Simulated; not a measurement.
# C2Cr4, PBE: a self-consistent calculation at fixed positions

Program: an electronic-structure code (development build), plane waves with its own PAW datasets. The cell is a known structure type with other elements put in, then strained and with its atoms displaced. It was generated, and needn't be a real material.

## Input

Lengths are in Å, energies in eV and positions fractional. Keys for the starting density, mixing and convergence are left out.

```yaml
crystal:
  lattice:
    - [-0.008876, 3.207808, 3.224597]
    - [3.183618, -0.067523, 3.283245]
    - [3.137692, 3.220528, -0.021597]
  atoms:
    - { symbol: C, position: [0.00535, 0.007676, 0.011665] }
    - { symbol: C, position: [0.272208, 0.261968, 0.231613] }
    - { symbol: Cr, position: [0.628626, 0.621467, 0.620401] }
    - { symbol: Cr, position: [0.13378, 0.629848, 0.629235] }
    - { symbol: Cr, position: [0.615132, 0.637436, 0.113234] }
    - { symbol: Cr, position: [0.621276, 0.128261, 0.627713] }
kpoints:
  mp_grid: { grid: [5, 5, 5], shift: [0.5, 0.5, 0.5] }
magnetization:
  spin_polarized: false
scf:
  occupations: { method: fermi_dirac, width: 0.0445 }
  lower_state_search: "off"
hamiltonian:
  pseudopotentials: { kind: paw }
  xc: pbe
basis:
  ecutwfc: 420
```

## Result

- Free energy: -14001.7232 eV per cell, -2333.6205 eV per atom (its zero depends on the PAW datasets)
- Energy extrapolated to zero smearing: -14001.7010 eV per cell
- Valence electrons: 64
- k-points at the start of the run: 63
- Spin: not polarised

Electrons near each atom are the smooth valence density's integral over a sphere (radii in Å: C 1.06, Cr 1.40). The spheres may overlap, only waves up to 11 Å⁻¹ are summed, and the values aren't ionic charges.

| Atom | Electrons |
|---|---|
| C 1 | 3.23 |
| C 2 | 3.24 |
| Cr 3 | 14.22 |
| Cr 4 | 14.19 |
| Cr 5 | 14.19 |
| Cr 6 | 14.09 |

Long-wave Fourier components of the smooth valence density, as its integral over the cell times exp(-iG·r), in electrons:

| h k l | d, Å | Re | Im |
|---|---|---|---|
| 0 1 0 | 3.790 | -12.1 | 12.8 |
| 0 0 1 | 3.718 | -11.4 | 12.8 |
| 1 0 0 | 3.701 | -13.6 | 11.3 |
| 1 1 1 | 3.687 | -12.7 | -11.9 |
| 1 1 0 | 3.264 | 0.71 | 0.27 |
| 1 0 1 | 3.247 | -0.42 | -0.32 |
| 0 1 1 | 3.165 | 0.34 | -0.36 |
| 0 1 -1 | 2.331 | 3.37 | 0.87 |
| 1 -1 0 | 2.286 | 3.13 | 0.53 |
| 1 2 1 | 2.285 | 3.09 | -1.92 |
| 2 1 1 | 2.274 | 3.14 | 1.58 |
| 1 0 -1 | 2.259 | 3.06 | -0.04 |
| 1 1 2 | 2.247 | 3.05 | -2.99 |
| 1 2 0 | 1.984 | 10.3 | 10.2 |

This state isn't known to be the ground state.
